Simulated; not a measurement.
# GaO2, PBE: a self-consistent calculation at fixed positions

Program: an electronic-structure code (development build), plane waves with its own PAW datasets. The cell is a known structure type with other elements put in, then strained and with its atoms displaced. It was generated, and needn't be a real material.

## Input

Lengths are in Å, energies in eV and positions fractional. Keys for the starting density, mixing and convergence are left out.

```yaml
crystal:
  lattice:
    - [2.047031, 2.446866, 0.029854]
    - [2.114008, -2.501709, 0.025114]
    - [0.995673, -0.016563, -3.02843]
  atoms:
    - { symbol: Ga, position: [0.008336, 0.993808, 0.970921] }
    - { symbol: O, position: [0.48878, 0.484679, 0.744989] }
    - { symbol: O, position: [0.553003, 0.550601, 0.245392] }
kpoints:
  mp_grid: { grid: [6, 6, 6], shift: [0.5, 0.5, 0.5] }
magnetization:
  spin_polarized: false
scf:
  occupations: { method: fermi_dirac }
  lower_state_search: "off"
hamiltonian:
  pseudopotentials: { kind: paw }
  xc: pbe
basis:
  ecutwfc: 420
```

## Result

- Free energy: -4911.7757 eV per cell, -1637.2586 eV per atom (its zero depends on the PAW datasets)
- Energy extrapolated to zero smearing: -4911.7643 eV per cell
- Valence electrons: 25
- k-points at the start of the run: 108
- Spin: not polarised

Electrons near each atom are the smooth valence density's integral over a sphere (radii in Å: Ga 1.40, O 0.95). The spheres may overlap, only waves up to 11 Å⁻¹ are summed, and the values aren't ionic charges.

| Atom | Electrons |
|---|---|
| Ga 1 | 12.45 |
| O 2 | 5.69 |
| O 3 | 5.74 |

Long-wave Fourier components of the smooth valence density, as its integral over the cell times exp(-iG·r), in electrons:

| h k l | d, Å | Re | Im |
|---|---|---|---|
| 0 1 0 | 3.134 | 0.53 | 1.32 |
| 1 0 0 | 3.059 | 0.56 | 0.65 |
| 0 0 1 | 3.041 | 8.95 | 1.64 |
| 0 1 1 | 2.500 | 9.46 | 1.68 |
| 1 -1 0 | 2.474 | 15.4 | -0.89 |
| 1 0 1 | 2.457 | 9.43 | 0.92 |
| 1 1 0 | 1.985 | 12.0 | -1.36 |
| 0 1 -1 | 1.962 | 5.49 | -0.81 |
| 1 1 1 | 1.951 | 4.48 | 1.63 |
| 1 0 -1 | 1.945 | 5.39 | -1.41 |
| 1 -1 -1 | 1.921 | 6.57 | -1.83 |
| 1 -1 1 | 1.917 | 6.84 | 0.61 |
| 0 2 0 | 1.567 | 8.98 | -0.32 |
| 0 2 1 | 1.552 | 3.93 | 1.73 |

This state isn't known to be the ground state.
